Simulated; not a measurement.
# AgMg2Pr, r2SCAN: a self-consistent calculation at fixed positions

Program: an electronic-structure code (development build), plane waves with its own PAW datasets. The cell is strained, with displaced atoms. It was generated, and needn't be a real material.

## Input

Lengths are in Å, energies in eV and positions fractional. Keys for the starting density, mixing and convergence are left out.

```yaml
crystal:
  lattice:
    - [0.118797, 3.623046, 3.529817]
    - [3.705074, 0.050525, 3.598089]
    - [3.78437, 3.770614, -0.028771]
  atoms:
    - { symbol: Ag, position: [0.907694, 0.015438, 0.052232] }
    - { symbol: Mg, position: [0.213595, 0.299216, 0.265918] }
    - { symbol: Mg, position: [0.830459, 0.731097, 0.713797] }
    - { symbol: Pr, position: [0.473448, 0.497923, 0.532195] }
kpoints:
  mp_grid: { grid: [5, 4, 4], shift: [0.0, 0.5, 0.0] }
magnetization:
  spin_polarized: false
scf:
  occupations: { method: cold, width: 0.0118 }
  lower_state_search: standard
hamiltonian:
  pseudopotentials: { kind: paw }
  xc: r2scan
basis:
  ecutwfc: 500
```

## Result

- Free energy: -18403.2579 eV per cell, -4600.8145 eV per atom (its zero depends on the PAW datasets)
- Energy extrapolated to zero smearing: -18403.2579 eV per cell
- Valence electrons: 52
- k-points at the start of the run: 40
- Spin: not polarised

Electrons near each atom are the smooth valence density's integral over a sphere (radii in Å: Ag 1.40, Mg 1.40, Pr 1.40). The spheres may overlap, only waves up to 11 Å⁻¹ are summed, and the values aren't ionic charges.

| Atom | Electrons |
|---|---|
| Ag 1 | 18.01 |
| Mg 2 | 8.95 |
| Mg 3 | 9.01 |
| Pr 4 | 10.48 |

Long-wave Fourier components of the smooth valence density, as its integral over the cell times exp(-iG·r), in electrons:

| h k l | d, Å | Re | Im |
|---|---|---|---|
| 0 0 1 | 4.303 | 3.89 | -3.49 |
| 1 1 1 | 4.258 | 7.22 | 2.52 |
| 0 1 0 | 4.185 | 3.75 | -1.25 |
| 1 0 0 | 4.080 | 10.7 | 6.18 |
| 0 1 1 | 3.681 | 5.74 | -6.85 |
| 1 0 1 | 3.667 | 5.91 | 4.49 |
| 1 1 0 | 3.577 | 4.64 | 11.3 |
| 1 1 2 | 2.671 | 28.9 | -4.41 |
| 0 1 -1 | 2.596 | 28.2 | 1.44 |
| 1 2 1 | 2.581 | 27.9 | -2.75 |
| 1 0 -1 | 2.550 | 21.7 | 7.95 |
| 1 -1 0 | 2.530 | 23.4 | 7.02 |
| 2 1 1 | 2.526 | 23.7 | 4.22 |
| 1 0 2 | 2.255 | 5.83 | 0.06 |

This state isn't known to be the ground state.
